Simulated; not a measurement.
# Fe2Na2S4Se, r2SCAN: a self-consistent calculation at fixed positions

Program: an electronic-structure code (development build), plane waves with its own PAW datasets. The cell is a crystal's, with a point defect. It was generated, and needn't be a real material.

## Input

Lengths are in Å, energies in eV and positions fractional. Keys for the starting density, mixing and convergence are left out.

```yaml
crystal:
  lattice:
    - [3.494262, 5.657708, 0.007838]
    - [3.530134, -5.680133, -0.026845]
    - [2.124486, -0.021943, -4.917]
  atoms:
    - { symbol: Fe, position: [0.969149, 0.97184, 0.738756] }
    - { symbol: Fe, position: [0.965375, 0.975642, 0.281882] }
    - { symbol: Na, position: [0.340308, 0.62621, 0.753501] }
    - { symbol: Na, position: [0.647608, 0.344415, 0.257694] }
    - { symbol: S, position: [0.290501, 0.071696, 0.884442] }
    - { symbol: S, position: [0.908923, 0.701573, 0.617868] }
    - { symbol: S, position: [0.6786, 0.898493, 0.151153] }
    - { symbol: S, position: [0.09429, 0.309687, 0.341539] }
    - { symbol: Se, position: [0.20592, 0.657797, 0.338324] }
kpoints:
  mp_grid: { grid: [3, 3, 4], shift: [0.0, 0.5, 0.5] }
magnetization:
  spin_polarized: false
scf:
  occupations: { method: gaussian, width: 0.0517 }
  lower_state_search: "off"
hamiltonian:
  pseudopotentials: { kind: paw }
  xc: r2scan
basis:
  ecutwfc: 500
```

## Result

- Free energy: -21051.4319 eV per cell, -2339.0480 eV per atom (its zero depends on the PAW datasets)
- Energy extrapolated to zero smearing: -21051.4295 eV per cell
- Valence electrons: 90
- k-points at the start of the run: 18
- Spin: not polarised

Electrons near each atom are the smooth valence density's integral over a sphere (radii in Å: Fe 1.40, Na 1.40, S 1.32, Se 1.40). The spheres may overlap, only waves up to 11 Å⁻¹ are summed, and the values aren't ionic charges.

| Atom | Electrons |
|---|---|
| Fe 1 | 16.16 |
| Fe 2 | 16.44 |
| Na 3 | 8.26 |
| Na 4 | 8.08 |
| S 5 | 5.26 |
| S 6 | 5.81 |
| S 7 | 5.47 |
| S 8 | 5.67 |
| Se 9 | 15.27 |

Long-wave Fourier components of the smooth valence density, as its integral over the cell times exp(-iG·r), in electrons:

| h k l | d, Å | Re | Im |
|---|---|---|---|
| 1 -1 0 | 5.669 | 15.0 | 5.68 |
| 0 1 0 | 5.608 | 15.7 | 16.4 |
| 1 0 0 | 5.592 | 27.5 | -8.46 |
| 0 0 1 | 4.911 | -10.8 | -12.6 |
| 0 1 1 | 4.574 | 1.65 | -1.28 |
| 1 0 1 | 4.544 | -7.53 | 2.08 |
| 1 -1 -1 | 3.723 | 2.16 | -12.4 |
| 1 -1 1 | 3.701 | 2.86 | 9.11 |
| 1 1 1 | 3.382 | -1.07 | -12.2 |
| 1 -2 0 | 3.264 | 43.0 | 1.65 |
| 2 -1 0 | 3.255 | 34.8 | 16.4 |
| 1 1 0 | 3.220 | 33.9 | 18.4 |
| 1 0 -1 | 3.187 | -12.9 | 5.61 |
| 0 1 -1 | 3.183 | 9.25 | -10.2 |

This state isn't known to be the ground state.
